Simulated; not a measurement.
# LaO6N3Se6, LDA: a self-consistent calculation at fixed positions

Program: an electronic-structure code (development build), plane waves with its own PAW datasets. The cell is a stack of two films. It was generated, and needn't be a real material.

## Input

Lengths are in Å, energies in eV and positions fractional. Keys for the starting density, mixing and convergence are left out.

```yaml
crystal:
  lattice:
    - [6.651402, -0.024768, 0.080361]
    - [-2.868665, 5.98454, -0.09276]
    - [0.101043, -0.081206, 8.338601]
  atoms:
    - { symbol: La, position: [0.326275, 0.803123, 0.098849] }
    - { symbol: O, position: [0.693332, 0.757898, 0.060199] }
    - { symbol: O, position: [0.279464, 0.159124, 0.05541] }
    - { symbol: O, position: [0.985036, 0.440522, 0.210342] }
    - { symbol: O, position: [0.189875, 0.939879, 0.344205] }
    - { symbol: O, position: [0.447355, 0.664259, 0.347738] }
    - { symbol: O, position: [0.661154, 0.133282, 0.250916] }
    - { symbol: "N", position: [0.994873, 0.9377, 0.355064] }
    - { symbol: "N", position: [0.458411, 0.466142, 0.361696] }
    - { symbol: "N", position: [0.814511, 0.274248, 0.162885] }
    - { symbol: Se, position: [0.758348, 0.173499, 0.74978] }
    - { symbol: Se, position: [0.242746, 0.523857, 0.55965] }
    - { symbol: Se, position: [0.837991, 0.688963, 0.615177] }
    - { symbol: Se, position: [0.169913, 0.808184, 0.659824] }
    - { symbol: Se, position: [0.691649, 0.447604, 0.835273] }
    - { symbol: Se, position: [0.109563, 0.294286, 0.789299] }
kpoints:
  mp_grid: { grid: [3, 3, 2], shift: [0.5, 0.5, 0.5] }
magnetization:
  spin_polarized: false
scf:
  occupations: { method: fermi_dirac, width: 0.0461 }
  lower_state_search: "off"
hamiltonian:
  pseudopotentials: { kind: paw }
  xc: lda
basis:
  ecutwfc: 420
```

## Result

- Free energy: -42807.8806 eV per cell, -2675.4925 eV per atom (its zero depends on the PAW datasets)
- Energy extrapolated to zero smearing: -42807.8144 eV per cell
- Valence electrons: 158
- k-points at the start of the run: 9
- Spin: not polarised

Electrons near each atom are the smooth valence density's integral over a sphere (radii in Å: La 1.40, O 0.95, N 1.02, Se 1.40). The spheres may overlap, only waves up to 11 Å⁻¹ are summed, and the values aren't ionic charges.

| Atom | Electrons |
|---|---|
| La 1 | 8.04 |
| O 2 | 5.27 |
| O 3 | 5.29 |
| O 4 | 5.89 |
| O 5 | 5.74 |
| O 6 | 5.71 |
| O 7 | 5.82 |
| N 8 | 4.87 |
| N 9 | 4.73 |
| N 10 | 5.84 |
| Se 11 | 15.36 |
| Se 12 | 15.15 |
| Se 13 | 15.34 |
| Se 14 | 15.45 |
| Se 15 | 15.10 |
| Se 16 | 15.17 |

Long-wave Fourier components of the smooth valence density, as its integral over the cell times exp(-iG·r), in electrons:

| h k l | d, Å | Re | Im |
|---|---|---|---|
| 0 0 1 | 8.336 | -12.0 | 29.0 |
| 1 0 0 | 5.987 | 16.2 | -2.01 |
| 0 1 0 | 5.973 | -19.2 | 3.01 |
| 1 -1 0 | 5.627 | -12.9 | -0.65 |
| 0 1 -1 | 4.900 | -0.86 | -8.96 |
| 1 0 1 | 4.894 | -20.7 | 34.4 |
| 1 0 -1 | 4.832 | -0.50 | -2.97 |
| 0 1 1 | 4.811 | 18.1 | -38.8 |
| 1 -1 1 | 4.732 | 2.72 | -3.42 |
| 1 -1 -1 | 4.598 | -8.88 | 0.23 |
| 0 0 2 | 4.168 | -31.2 | -17.4 |
| 1 1 0 | 3.529 | 17.2 | -5.10 |
| 0 1 -2 | 3.450 | -31.5 | 28.3 |
| 1 0 2 | 3.442 | -20.5 | -31.4 |

This state isn't known to be the ground state.
